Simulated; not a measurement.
# Fe4Yb2, PBE +U: a self-consistent calculation at fixed positions

Program: an electronic-structure code (development build), plane waves with its own PAW datasets. The cell is strained, with displaced atoms. It was generated, and needn't be a real material.

## Input

Lengths are in Å, energies in eV and positions fractional. Keys for the starting density, mixing and convergence are left out.

```yaml
crystal:
  lattice:
    - [-0.046595, 3.527865, 3.530718]
    - [3.592222, 0.044784, 3.439339]
    - [3.662301, 3.506566, -0.025296]
  atoms:
    - { symbol: Fe, position: [0.60883, 0.629989, 0.6121] }
    - { symbol: Fe, position: [0.131842, 0.629509, 0.607121] }
    - { symbol: Fe, position: [0.64386, 0.62703, 0.130002] }
    - { symbol: Fe, position: [0.617786, 0.133018, 0.632938] }
    - { symbol: Yb, position: [0.017073, 0.015587, 0.989361] }
    - { symbol: Yb, position: [0.241539, 0.251501, 0.258607] }
kpoints:
  mp_grid: { grid: [4, 5, 5], shift: [0.5, 0.5, 0.0] }
magnetization:
  spin_polarized: true
scf:
  occupations: { method: fermi_dirac }
hamiltonian:
  pseudopotentials: { kind: paw }
  xc: pbe
  hubbard:
    projectors: all-electron-ortho-atomic
    sites: [{ species: Yb, l: f, u_eff: 3.36 }]
basis:
  ecutwfc: 420
```

## Result

- Free energy: -45510.1022 eV per cell, -7585.0170 eV per atom (its zero depends on the PAW datasets)
- Energy extrapolated to zero smearing: -45509.9583 eV per cell
- Valence electrons: 112
- k-points at the start of the run: 50
- Spin: collinear
- Total spin moment of the cell: about 6.8 μB

Electrons near each atom are the smooth valence density's integral over a sphere (radii in Å: Fe 1.40, Yb 1.40). The spheres may overlap, only waves up to 11 Å⁻¹ are summed, and the values aren't ionic charges. The spin moments are the program's own, from other spheres that don't overlap.

| Atom | Electrons | Spin moment, μB |
|---|---|---|
| Fe 1 | 15.92 | 1.74 |
| Fe 2 | 15.91 | 1.75 |
| Fe 3 | 15.89 | 1.81 |
| Fe 4 | 15.93 | 1.76 |
| Yb 5 | 22.38 | 0.05 |
| Yb 6 | 22.39 | 0.05 |

Long-wave Fourier components of the smooth valence density, as its integral over the cell times exp(-iG·r), in electrons:

| h k l | d, Å | Re | Im |
|---|---|---|---|
| 1 0 0 | 4.155 | 0.86 | -3.34 |
| 0 0 1 | 4.120 | -2.14 | -0.92 |
| 1 1 1 | 4.085 | -2.53 | 0.94 |
| 0 1 0 | 4.015 | 0.41 | -2.14 |
| 0 1 1 | 3.649 | 3.56 | 0.58 |
| 1 1 0 | 3.496 | -0.17 | -4.33 |
| 1 0 1 | 3.494 | 3.20 | -0.67 |
| 1 0 -1 | 2.567 | 29.5 | 2.70 |
| 1 1 2 | 2.533 | 29.6 | -1.91 |
| 1 -1 0 | 2.515 | 29.1 | 0.24 |
| 2 1 1 | 2.495 | 28.6 | -8.34 |
| 1 2 1 | 2.484 | 28.6 | -5.48 |
| 0 1 -1 | 2.448 | 28.3 | -4.41 |
| 0 1 2 | 2.203 | 24.9 | 28.9 |

This state isn't known to be the ground state.
